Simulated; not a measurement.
# Zn6Nd2Ge3, a composed functional: a self-consistent calculation at fixed positions

Program: an electronic-structure code (development build), plane waves with its own PAW datasets. The cell is strained, with displaced atoms. It was generated, and needn't be a real material.

## Input

Lengths are in Å, energies in eV and positions fractional. Keys for the starting density, mixing and convergence are left out.

```yaml
crystal:
  lattice:
    - [7.901261, -0.000423, 0.022747]
    - [-3.950997, 6.672145, 0.080447]
    - [0.012156, 0.05666, 4.171422]
  atoms:
    - { symbol: Zn, position: [0.185154, 0.997377, 0.001547] }
    - { symbol: Zn, position: [0.803489, 0.81155, 0.988492] }
    - { symbol: Zn, position: [0.990012, 0.185024, 0.020934] }
    - { symbol: Nd, position: [0.33417, 0.663118, 0.009947] }
    - { symbol: Nd, position: [0.659682, 0.326458, 0.997185] }
    - { symbol: Ge, position: [0.382663, 0.994804, 0.49615] }
    - { symbol: Ge, position: [0.626476, 0.624448, 0.495306] }
    - { symbol: Ge, position: [0.999925, 0.380635, 0.481853] }
    - { symbol: Zn, position: [0.707102, 0.004421, 0.501764] }
    - { symbol: Zn, position: [0.275294, 0.279508, 0.501] }
    - { symbol: Zn, position: [0.002606, 0.710308, 0.496431] }
kpoints:
  mp_grid: { grid: [3, 3, 4], shift: [0.5, 0.0, 0.0] }
magnetization:
  spin_polarized: false
scf:
  occupations: { method: gaussian, width: 0.0273 }
  lower_state_search: "off"
hamiltonian:
  pseudopotentials: { kind: paw }
  xc: { exchange: { rpw86: 0.46, pbe: 0.54 }, correlation: pbe }
basis:
  ecutwfc: 420
```

## Result

- Free energy: -47640.4078 eV per cell, -4330.9462 eV per atom (its zero depends on the PAW datasets)
- Energy extrapolated to zero smearing: -47640.3944 eV per cell
- Valence electrons: 142
- k-points at the start of the run: 19
- Spin: not polarised

Electrons near each atom are the smooth valence density's integral over a sphere (radii in Å: Zn 1.40, Nd 1.40, Ge 1.40). The spheres may overlap, only waves up to 11 Å⁻¹ are summed, and the values aren't ionic charges.

| Atom | Electrons |
|---|---|
| Zn 1 | 11.37 |
| Zn 2 | 11.41 |
| Zn 3 | 11.40 |
| Nd 4 | 11.49 |
| Nd 5 | 11.48 |
| Ge 6 | 13.08 |
| Ge 7 | 13.09 |
| Ge 8 | 13.12 |
| Zn 9 | 11.25 |
| Zn 10 | 11.15 |
| Zn 11 | 11.20 |

Long-wave Fourier components of the smooth valence density, as its integral over the cell times exp(-iG·r), in electrons:

| h k l | d, Å | Re | Im |
|---|---|---|---|
| 1 -1 0 | 6.799 | 6.08 | 1.36 |
| 1 0 0 | 6.798 | 7.48 | 0.84 |
| 0 1 0 | 6.670 | 8.68 | 0.16 |
| 0 0 1 | 4.170 | -15.9 | -3.04 |
| 2 -1 0 | 3.951 | -10.3 | 14.4 |
| 1 -2 0 | 3.876 | -11.4 | -14.3 |
| 1 1 0 | 3.875 | -11.3 | -14.5 |
| 1 0 1 | 3.585 | 5.88 | -1.33 |
| 0 1 1 | 3.580 | 6.54 | 0.64 |
| 1 -1 -1 | 3.569 | 7.31 | -0.96 |
| 1 -1 1 | 3.541 | 11.2 | 1.53 |
| 1 0 -1 | 3.525 | 8.27 | 2.44 |
| 0 1 -1 | 3.493 | 9.56 | -1.10 |
| 2 -2 0 | 3.399 | -5.66 | 0.14 |

This state isn't known to be the ground state.
